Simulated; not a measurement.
# O8Li2Fe2P2, r2SCAN: a self-consistent calculation at fixed positions

Program: an electronic-structure code (development build), plane waves with its own PAW datasets. The cell is disordered. It was generated, and needn't be a real material.

## Input

Lengths are in Å, energies in eV and positions fractional. Keys for the starting density, mixing and convergence are left out.

```yaml
crystal:
  lattice:
    - [5.564752, 0.408604, 1.14717]
    - [-1.129122, 5.831919, 0.338848]
    - [-0.16797, 0.960722, 4.599993]
  atoms:
    - { symbol: O, position: [0.690617, 0.118449, 0.031967] }
    - { symbol: O, position: [0.682655, 0.151743, 0.513933] }
    - { symbol: O, position: [0.804489, 0.912021, 0.334989] }
    - { symbol: O, position: [0.117303, 0.005865, 0.34256] }
    - { symbol: Li, position: [0.962312, 0.375835, 0.128912] }
    - { symbol: Li, position: [0.93983, 0.586775, 0.570023] }
    - { symbol: Fe, position: [0.39956, 0.364751, 0.797432] }
    - { symbol: Fe, position: [0.980252, 0.918831, 0.860449] }
    - { symbol: P, position: [0.32685, 0.600635, 0.216643] }
    - { symbol: P, position: [0.530419, 0.80372, 0.723532] }
    - { symbol: O, position: [0.432434, 0.919056, 0.30501] }
    - { symbol: O, position: [0.175114, 0.256995, 0.486076] }
    - { symbol: O, position: [0.47031, 0.232498, 0.27082] }
    - { symbol: O, position: [0.649075, 0.527329, 0.331428] }
kpoints:
  mp_grid: { grid: [3, 3, 4], shift: [0.5, 0.5, 0.5] }
magnetization:
  spin_polarized: false
scf:
  occupations: { method: methfessel_paxton, width: 0.0433 }
  lower_state_search: "off"
hamiltonian:
  pseudopotentials: { kind: paw }
  xc: r2scan
basis:
  ecutwfc: 500
```

## Result

- Free energy: -15413.7389 eV per cell, -1100.9813 eV per atom (its zero depends on the PAW datasets)
- Energy extrapolated to zero smearing: -15413.7395 eV per cell
- Valence electrons: 96
- k-points at the start of the run: 18
- Spin: not polarised

Electrons near each atom are the smooth valence density's integral over a sphere (radii in Å: O 0.95, Li 1.40, Fe 1.40, P 1.39). The spheres may overlap, only waves up to 11 Å⁻¹ are summed, and the values aren't ionic charges.

| Atom | Electrons |
|---|---|
| O 1 | 5.41 |
| O 2 | 5.44 |
| O 3 | 5.45 |
| O 4 | 5.39 |
| Li 5 | 2.87 |
| Li 6 | 2.74 |
| Fe 7 | 15.21 |
| Fe 8 | 15.04 |
| P 9 | 4.55 |
| P 10 | 4.50 |
| O 11 | 5.47 |
| O 12 | 5.50 |
| O 13 | 5.39 |
| O 14 | 5.48 |

Long-wave Fourier components of the smooth valence density, as its integral over the cell times exp(-iG·r), in electrons:

| h k l | d, Å | Re | Im |
|---|---|---|---|
| 0 1 0 | 5.669 | 14.4 | -11.4 |
| 1 0 0 | 5.536 | -7.34 | 0.25 |
| 0 0 1 | 4.433 | -3.43 | -1.68 |
| 1 -1 0 | 4.316 | 23.0 | -5.19 |
| 0 1 1 | 4.112 | 3.15 | -1.64 |
| 1 0 1 | 3.887 | 8.99 | 5.34 |
| 1 1 0 | 3.681 | 9.47 | 21.9 |
| 1 1 1 | 3.440 | -6.66 | 17.7 |
| 1 -1 -1 | 3.178 | 2.20 | -15.6 |
| 1 0 -1 | 3.149 | -2.30 | -3.96 |
| 0 1 -1 | 3.088 | 0.09 | 7.58 |
| 1 -1 1 | 3.014 | 3.66 | 14.6 |
| 0 2 0 | 2.834 | 7.26 | 16.8 |
| 0 2 1 | 2.777 | -10.5 | 4.37 |

This state isn't known to be the ground state.
